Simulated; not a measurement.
# S2Rb2Br6, LDA with spin-orbit coupling: a self-consistent calculation at fixed positions

Program: an electronic-structure code (development build), plane waves with its own PAW datasets. The cell is a known structure type with other elements put in, then strained and with its atoms displaced. It was generated, and needn't be a real material.

## Input

Lengths are in Å, energies in eV and positions fractional. Keys for the starting density, mixing and convergence are left out.

```yaml
crystal:
  lattice:
    - [7.472443, 0.033889, 0.015499]
    - [-3.706873, 6.515498, 0.009898]
    - [0.013139, 0.017275, 6.36794]
  atoms:
    - { symbol: S, position: [0.969291, 0.995193, 0.018376] }
    - { symbol: S, position: [0.015943, 0.923631, 0.470925] }
    - { symbol: Rb, position: [0.293252, 0.652132, 0.770205] }
    - { symbol: Rb, position: [0.697311, 0.352031, 0.25845] }
    - { symbol: Br, position: [0.157444, 0.348188, 0.260256] }
    - { symbol: Br, position: [0.839445, 0.149164, 0.733159] }
    - { symbol: Br, position: [0.672735, 0.820722, 0.229617] }
    - { symbol: Br, position: [0.834498, 0.660241, 0.809593] }
    - { symbol: Br, position: [0.191763, 0.842316, 0.256442] }
    - { symbol: Br, position: [0.368392, 0.170001, 0.770791] }
kpoints:
  mp_grid: { grid: [3, 3, 3], shift: [0.0, 0.0, 0.5] }
magnetization:
  noncollinear: true
  spin_orbit: true
scf:
  occupations: { method: fermi_dirac }
hamiltonian:
  pseudopotentials: { kind: paw_fr }
  xc: lda
basis:
  ecutwfc: 420
```

## Result

- Free energy: -24250.2963 eV per cell, -2425.0296 eV per atom (its zero depends on the PAW datasets)
- Energy extrapolated to zero smearing: -24250.1385 eV per cell
- Valence electrons: 72
- k-points at the start of the run: 14
- Spin: spinor wavefunctions, with every site's spin moment under 0.01 μB

Electrons near each atom are the smooth valence density's integral over a sphere (radii in Å: S 1.32, Rb 1.40, Br 1.40). The spheres may overlap, only waves up to 11 Å⁻¹ are summed, and the values aren't ionic charges.

| Atom | Electrons |
|---|---|
| S 1 | 4.98 |
| S 2 | 5.15 |
| Rb 3 | 7.42 |
| Rb 4 | 7.42 |
| Br 5 | 5.95 |
| Br 6 | 5.95 |
| Br 7 | 6.01 |
| Br 8 | 5.98 |
| Br 9 | 6.12 |
| Br 10 | 5.93 |

Long-wave Fourier components of the smooth valence density, as its integral over the cell times exp(-iG·r), in electrons:

| h k l | d, Å | Re | Im |
|---|---|---|---|
| 0 1 0 | 6.532 | 6.15 | 2.77 |
| 1 0 0 | 6.511 | 10.1 | 0.73 |
| 1 -1 0 | 6.461 | 4.89 | -2.20 |
| 0 0 1 | 6.368 | 2.92 | -1.76 |
| 0 1 1 | 4.572 | -1.45 | 1.13 |
| 1 0 1 | 4.567 | 2.43 | 0.24 |
| 0 1 -1 | 4.548 | 0.43 | 1.11 |
| 1 0 -1 | 4.538 | -3.64 | 3.20 |
| 1 -1 1 | 4.537 | 0.20 | -0.06 |
| 1 -1 -1 | 4.533 | 3.32 | 2.93 |
| 1 1 0 | 3.777 | 8.30 | 2.47 |
| 1 -2 0 | 3.748 | 7.58 | -2.87 |
| 2 -1 0 | 3.736 | 8.23 | 4.26 |
| 0 2 0 | 3.266 | -6.96 | 2.28 |

This state isn't known to be the ground state.
